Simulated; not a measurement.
# SbTh, a composed functional: a self-consistent calculation at fixed positions

Program: an electronic-structure code (development build), plane waves with its own PAW datasets. The cell is a known structure type with other elements put in, at an estimated volume. It was generated, and needn't be a real material.

## Input

Lengths are in Å, energies in eV and positions fractional. Keys for the starting density, mixing and convergence are left out.

```yaml
crystal:
  lattice:
    - [0.0, 3.211535, 3.211535]
    - [3.211535, 0.0, 3.211535]
    - [3.211535, 3.211535, 0.0]
  atoms:
    - { symbol: Sb, position: [0.0, 0.0, 0.0] }
    - { symbol: Th, position: [0.5, 0.5, 0.5] }
kpoints:
  mp_grid: { grid: [3, 3, 3], shift: [0, 0, 0] }
magnetization:
  spin_polarized: false
scf:
  occupations: { method: fermi_dirac, width: 0.0876 }
hamiltonian:
  pseudopotentials: { kind: paw }
  xc: { preset: r2scan0, exx: 0.395 }
basis:
  ecutwfc: 500
```

## Result

The hybrid ran on the mesh above. Its free energy and density were then corrected to a 5×5×5 mesh, by adding the change that an r2SCAN run showed between the two meshes.

- Free energy: -19740.7137 eV per cell, -9870.3568 eV per atom (its zero depends on the PAW datasets)
- Valence electrons: 27
- k-points at the start of the run: 4
- Spin: not polarised

Electrons near each atom are the smooth valence density's integral over a sphere (radii in Å: Sb 1.40, Th 1.40). The spheres may overlap, only waves up to 11 Å⁻¹ are summed, and the values aren't ionic charges.

| Atom | Electrons |
|---|---|
| Sb 1 | 13.35 |
| Th 2 | 8.34 |

Long-wave Fourier components of the smooth valence density, as its integral over the cell times exp(-iG·r), in electrons:

| h k l | d, Å | Re | Im |
|---|---|---|---|
| 0 0 1 | 3.708 | 5.16 | 0.00 |
| 0 1 0 | 3.708 | 5.16 | 0.00 |
| 1 0 0 | 3.708 | 5.16 | 0.00 |
| 1 1 1 | 3.708 | 5.16 | 0.00 |
| 0 1 1 | 3.212 | 13.6 | 0.00 |
| 1 0 1 | 3.212 | 13.6 | 0.00 |
| 1 1 0 | 3.212 | 13.6 | 0.00 |
| 0 1 -1 | 2.271 | 8.51 | 0.00 |
| 1 0 -1 | 2.271 | 8.51 | 0.00 |
| 1 1 2 | 2.271 | 8.51 | 0.00 |
| 1 2 1 | 2.271 | 8.51 | 0.00 |
| 1 -1 0 | 2.271 | 8.51 | 0.00 |
| 2 1 1 | 2.271 | 8.51 | 0.00 |
| 1 1 -1 | 1.937 | 4.66 | 0.00 |

This state isn't known to be the ground state.
